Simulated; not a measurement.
# SnRb2I6, PBE: a self-consistent calculation at fixed positions

Program: an electronic-structure code (development build), plane waves with its own PAW datasets. The cell is strained, with displaced atoms. It was generated, and needn't be a real material.

## Input

Lengths are in Å, energies in eV and positions fractional. Keys for the starting density, mixing and convergence are left out.

```yaml
crystal:
  lattice:
    - [0.01266, 5.874007, 5.868622]
    - [5.863612, 0.002729, 5.878552]
    - [5.8553, 5.875625, 0.011041]
  atoms:
    - { symbol: Sn, position: [0.001433, 0.985936, 0.007263] }
    - { symbol: Rb, position: [0.237132, 0.266576, 0.234341] }
    - { symbol: Rb, position: [0.751883, 0.753114, 0.753023] }
    - { symbol: I, position: [0.757833, 0.23715, 0.245964] }
    - { symbol: I, position: [0.241059, 0.768281, 0.230339] }
    - { symbol: I, position: [0.223382, 0.757919, 0.768493] }
    - { symbol: I, position: [0.765534, 0.242809, 0.761072] }
    - { symbol: I, position: [0.251321, 0.22926, 0.753185] }
    - { symbol: I, position: [0.7526, 0.758371, 0.256643] }
kpoints:
  mp_grid: { grid: [3, 3, 3], shift: [0.5, 0.0, 0.0] }
magnetization:
  spin_polarized: false
scf:
  occupations: { method: fermi_dirac }
  lower_state_search: "off"
hamiltonian:
  pseudopotentials: { kind: paw }
  xc: pbe
basis:
  ecutwfc: 420
```

## Result

- Free energy: -57643.9095 eV per cell, -6404.8788 eV per atom (its zero depends on the PAW datasets)
- Energy extrapolated to zero smearing: -57643.9051 eV per cell
- Valence electrons: 134
- k-points at the start of the run: 14
- Spin: not polarised

Electrons near each atom are the smooth valence density's integral over a sphere (radii in Å: Sn 1.40, Rb 1.40, I 1.40). The spheres may overlap, only waves up to 11 Å⁻¹ are summed, and the values aren't ionic charges.

| Atom | Electrons |
|---|---|
| Sn 1 | 12.20 |
| Rb 2 | 7.42 |
| Rb 3 | 7.42 |
| I 4 | 15.10 |
| I 5 | 15.12 |
| I 6 | 15.12 |
| I 7 | 15.10 |
| I 8 | 15.10 |
| I 9 | 15.11 |

Long-wave Fourier components of the smooth valence density, as the integral over the cell of the density times exp(-iG·r), in electrons:

| h k l | d, Å | Re | Im |
|---|---|---|---|
| 1 1 1 | 6.782 | 18.2 | 0.29 |
| 0 1 0 | 6.778 | 18.7 | 1.08 |
| 0 0 1 | 6.765 | 17.8 | -0.50 |
| 1 0 0 | 6.763 | 18.6 | 0.08 |
| 1 0 1 | 5.873 | 27.5 | -2.72 |
| 1 1 0 | 5.868 | 26.9 | 1.10 |
| 0 1 1 | 5.853 | 27.0 | 1.69 |
| 2 1 1 | 4.152 | -3.82 | 4.66 |
| 1 2 1 | 4.152 | -3.61 | -2.93 |
| 0 1 -1 | 4.151 | -3.78 | 1.51 |
| 1 1 2 | 4.147 | -3.80 | 0.04 |
| 1 -1 0 | 4.144 | -3.64 | -2.62 |
| 1 0 -1 | 4.137 | -3.62 | -3.96 |
| 2 1 2 | 3.542 | 7.28 | -0.04 |

This state isn't known to be the ground state.
